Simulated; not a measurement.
# Pt4Sr2Cd8, r2SCAN: a self-consistent calculation at fixed positions

Program: an electronic-structure code (development build), plane waves with its own PAW datasets. The cell is a known structure type with other elements put in, then strained and with its atoms displaced. It was generated, and needn't be a real material.

## Input

Lengths are in Å, energies in eV and positions fractional. Keys for the starting density, mixing and convergence are left out.

```yaml
crystal:
  lattice:
    - [8.078975, -0.053778, -0.128609]
    - [-0.053778, 8.465985, 0.030653]
    - [-0.068551, 0.016339, 4.455483]
  atoms:
    - { symbol: Pt, position: [0.274974, 0.264005, 0.062117] }
    - { symbol: Pt, position: [0.216504, 0.780071, 0.482968] }
    - { symbol: Pt, position: [0.731725, 0.744624, 0.029669] }
    - { symbol: Pt, position: [0.771306, 0.22785, 0.49501] }
    - { symbol: Sr, position: [0.998636, 0.003471, 0.019089] }
    - { symbol: Sr, position: [0.507415, 0.513063, 0.478261] }
    - { symbol: Cd, position: [0.8543, 0.41588, 0.989525] }
    - { symbol: Cd, position: [0.090802, 0.352385, 0.511776] }
    - { symbol: Cd, position: [0.157889, 0.583522, 0.985166] }
    - { symbol: Cd, position: [0.919312, 0.657491, 0.517728] }
    - { symbol: Cd, position: [0.366745, 0.081575, 0.5115] }
    - { symbol: Cd, position: [0.585214, 0.143099, 0.987007] }
    - { symbol: Cd, position: [0.653878, 0.885989, 0.488947] }
    - { symbol: Cd, position: [0.421337, 0.857118, 0.003609] }
kpoints:
  mp_grid: { grid: [3, 2, 4], shift: [0.5, 0.0, 0.0] }
magnetization:
  spin_polarized: false
scf:
  occupations: { method: methfessel_paxton, width: 0.2184 }
  lower_state_search: "off"
hamiltonian:
  pseudopotentials: { kind: paw }
  xc: r2scan
basis:
  ecutwfc: 500
```

## Result

- Free energy: -123408.9660 eV per cell, -8814.9261 eV per atom (its zero depends on the PAW datasets)
- Energy extrapolated to zero smearing: -123408.9609 eV per cell
- Valence electrons: 252
- k-points at the start of the run: 14
- Spin: not polarised

Electrons near each atom are the smooth valence density's integral over a sphere (radii in Å: Pt 1.40, Sr 1.40, Cd 1.40). The spheres may overlap, only waves up to 11 Å⁻¹ are summed, and the values aren't ionic charges.

| Atom | Electrons |
|---|---|
| Pt 1 | 17.03 |
| Pt 2 | 17.02 |
| Pt 3 | 17.13 |
| Pt 4 | 16.98 |
| Sr 5 | 8.00 |
| Sr 6 | 7.98 |
| Cd 7 | 18.81 |
| Cd 8 | 18.86 |
| Cd 9 | 18.83 |
| Cd 10 | 18.92 |
| Cd 11 | 18.89 |
| Cd 12 | 18.89 |
| Cd 13 | 18.98 |
| Cd 14 | 18.90 |

Long-wave Fourier components of the smooth valence density, as its integral over the cell times exp(-iG·r), in electrons:

| h k l | d, Å | Re | Im |
|---|---|---|---|
| 0 1 0 | 8.465 | 3.38 | 4.17 |
| 1 0 0 | 8.075 | -0.74 | 1.10 |
| 1 -1 0 | 5.881 | -52.6 | 1.09 |
| 1 1 0 | 5.806 | -59.1 | 1.82 |
| 0 0 1 | 4.454 | -1.16 | -5.13 |
| 0 2 0 | 4.233 | -33.1 | 4.44 |
| 2 0 0 | 4.038 | -26.0 | -1.20 |
| 0 1 1 | 3.953 | -8.64 | -5.52 |
| 1 0 -1 | 3.953 | -10.2 | -3.95 |
| 0 1 -1 | 3.930 | -9.14 | -0.01 |
| 1 0 1 | 3.849 | -14.9 | 3.65 |
| 1 -2 0 | 3.769 | 1.66 | -7.64 |
| 1 2 0 | 3.729 | -4.30 | -4.09 |
| 2 -1 0 | 3.663 | -2.06 | 3.08 |

This state isn't known to be the ground state.
